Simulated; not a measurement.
# Cu5Dy, PBEsol: a self-consistent calculation at fixed positions

Program: an electronic-structure code (development build), plane waves with its own PAW datasets. The cell is a known structure type with other elements put in, at an estimated volume. It was generated, and needn't be a real material.

## Input

Lengths are in Å, energies in eV and positions fractional. Keys for the starting density, mixing and convergence are left out.

```yaml
crystal:
  lattice:
    - [2.508492, 4.344835, 0.0]
    - [-2.508492, 4.344835, 0.0]
    - [0.0, 0.0, 4.144246]
  atoms:
    - { symbol: Cu, position: [0.3333, 0.3334, 0.0] }
    - { symbol: Cu, position: [0.6666, 0.6667, 0.0] }
    - { symbol: Cu, position: [0.5, 0.5, 0.5] }
    - { symbol: Cu, position: [0.5, 0.0, 0.5] }
    - { symbol: Cu, position: [0.0, 0.5, 0.5] }
    - { symbol: Dy, position: [0.0, 0.0, 0.0] }
kpoints:
  mp_grid: { grid: [4, 4, 4], shift: [0.0, 0.0, 0.0] }
magnetization:
  spin_polarized: false
scf:
  occupations: { method: fermi_dirac, width: 0.0177 }
  lower_state_search: "off"
hamiltonian:
  pseudopotentials: { kind: paw }
  xc: pbesol
basis:
  ecutwfc: 420
```

## Result

- Free energy: -43437.1234 eV per cell, -7239.5206 eV per atom (its zero depends on the PAW datasets)
- Energy extrapolated to zero smearing: -43437.0756 eV per cell
- Valence electrons: 115
- k-points at the start of the run: 21
- Spin: not polarised

Electrons near each atom are the smooth valence density's integral over a sphere (radii in Å: Cu 1.40, Dy 1.40). The spheres may overlap, only waves up to 11 Å⁻¹ are summed, and the values aren't ionic charges.

| Atom | Electrons |
|---|---|
| Cu 1 | 18.73 |
| Cu 2 | 18.73 |
| Cu 3 | 18.82 |
| Cu 4 | 18.81 |
| Cu 5 | 18.81 |
| Dy 6 | 17.89 |

Long-wave Fourier components of the smooth valence density, as its integral over the cell times exp(-iG·r), in electrons:

| h k l | d, Å | Re | Im |
|---|---|---|---|
| 0 1 0 | 4.345 | -17.6 | 0.01 |
| 1 0 0 | 4.345 | -17.6 | -0.01 |
| 1 1 0 | 4.345 | -17.6 | 0.00 |
| 0 0 1 | 4.144 | -1.04 | 0.00 |
| 0 1 1 | 2.999 | 12.7 | 0.00 |
| 0 1 -1 | 2.999 | 12.7 | 0.00 |
| 1 0 1 | 2.999 | 12.7 | 0.00 |
| 1 0 -1 | 2.999 | 12.7 | 0.00 |
| 1 1 1 | 2.999 | 12.7 | 0.00 |
| 1 1 -1 | 2.999 | 12.7 | 0.00 |
| 1 -1 0 | 2.509 | 24.2 | 0.02 |
| 1 2 0 | 2.509 | 24.2 | -0.01 |
| 2 1 0 | 2.509 | 24.2 | 0.01 |
| 0 2 0 | 2.172 | 33.7 | 0.01 |

This state isn't known to be the ground state.
